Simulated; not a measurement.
# K6AgSn, r2SCANh: a self-consistent calculation at fixed positions

Program: an electronic-structure code (development build), plane waves with its own PAW datasets. The cell is a known structure type with other elements put in, at an estimated volume. It was generated, and needn't be a real material.

## Input

Lengths are in Å, energies in eV and positions fractional. Keys for the starting density, mixing and convergence are left out.

```yaml
crystal:
  lattice:
    - [6.99024, 0.0, 0.0]
    - [-3.39713, 6.184455, 0.0]
    - [0.092429, -3.688211, 6.604541]
  atoms:
    - { symbol: K, position: [0.2508, 0.8537, 0.7367] }
    - { symbol: K, position: [0.7492, 0.1463, 0.2633] }
    - { symbol: K, position: [0.5758, 0.4399, 0.7232] }
    - { symbol: K, position: [0.4242, 0.5601, 0.2768] }
    - { symbol: K, position: [0.8644, 0.1243, 0.7376] }
    - { symbol: K, position: [0.1356, 0.8757, 0.2624] }
    - { symbol: Ag, position: [0.0, 0.0, 0.0] }
    - { symbol: Sn, position: [0.5, 0.0, 0.5] }
kpoints:
  mp_grid: { grid: [2, 2, 2], shift: [0, 0, 0] }
magnetization:
  spin_polarized: false
scf:
  occupations: { method: fermi_dirac }
hamiltonian:
  pseudopotentials: { kind: paw }
  xc: r2scanh
basis:
  ecutwfc: 500
```

## Result

The hybrid ran on the mesh above. Its free energy and density were then corrected to a 3×4×3 mesh, by adding the change that an r2SCAN run showed between the two meshes.

- Free energy: -22888.4985 eV per cell, -2861.0623 eV per atom (its zero depends on the PAW datasets)
- Valence electrons: 87
- k-points at the start of the run: 8
- Spin: not polarised

Electrons near each atom are the smooth valence density's integral over a sphere (radii in Å: K 1.40, Ag 1.40, Sn 1.40). The spheres may overlap, only waves up to 11 Å⁻¹ are summed, and the values aren't ionic charges.

| Atom | Electrons |
|---|---|
| K 1 | 8.01 |
| K 2 | 8.01 |
| K 3 | 8.00 |
| K 4 | 8.00 |
| K 5 | 8.01 |
| K 6 | 8.01 |
| Ag 7 | 18.17 |
| Sn 8 | 12.79 |

Long-wave Fourier components of the smooth valence density, as its integral over the cell times exp(-iG·r), in electrons:

| h k l | d, Å | Re | Im |
|---|---|---|---|
| 0 0 1 | 6.604 | -0.18 | 0.00 |
| 1 0 0 | 5.934 | 1.33 | 0.00 |
| 1 -1 0 | 5.801 | 1.86 | 0.00 |
| 0 1 -1 | 5.785 | 1.55 | 0.00 |
| 0 1 0 | 5.400 | 34.2 | 0.00 |
| 1 -1 1 | 5.131 | 32.6 | 0.00 |
| 1 0 -1 | 5.087 | 32.4 | 0.00 |
| 1 0 1 | 3.953 | 23.9 | 0.00 |
| 1 -1 -1 | 3.855 | 20.2 | 0.00 |
| 0 1 -2 | 3.745 | 20.6 | 0.00 |
| 1 1 -1 | 3.568 | 12.7 | 0.00 |
| 1 -2 1 | 3.523 | 4.44 | 0.00 |
| 2 -1 0 | 3.494 | 4.82 | 0.00 |
| 0 1 1 | 3.439 | 8.21 | 0.00 |

This state isn't known to be the ground state.
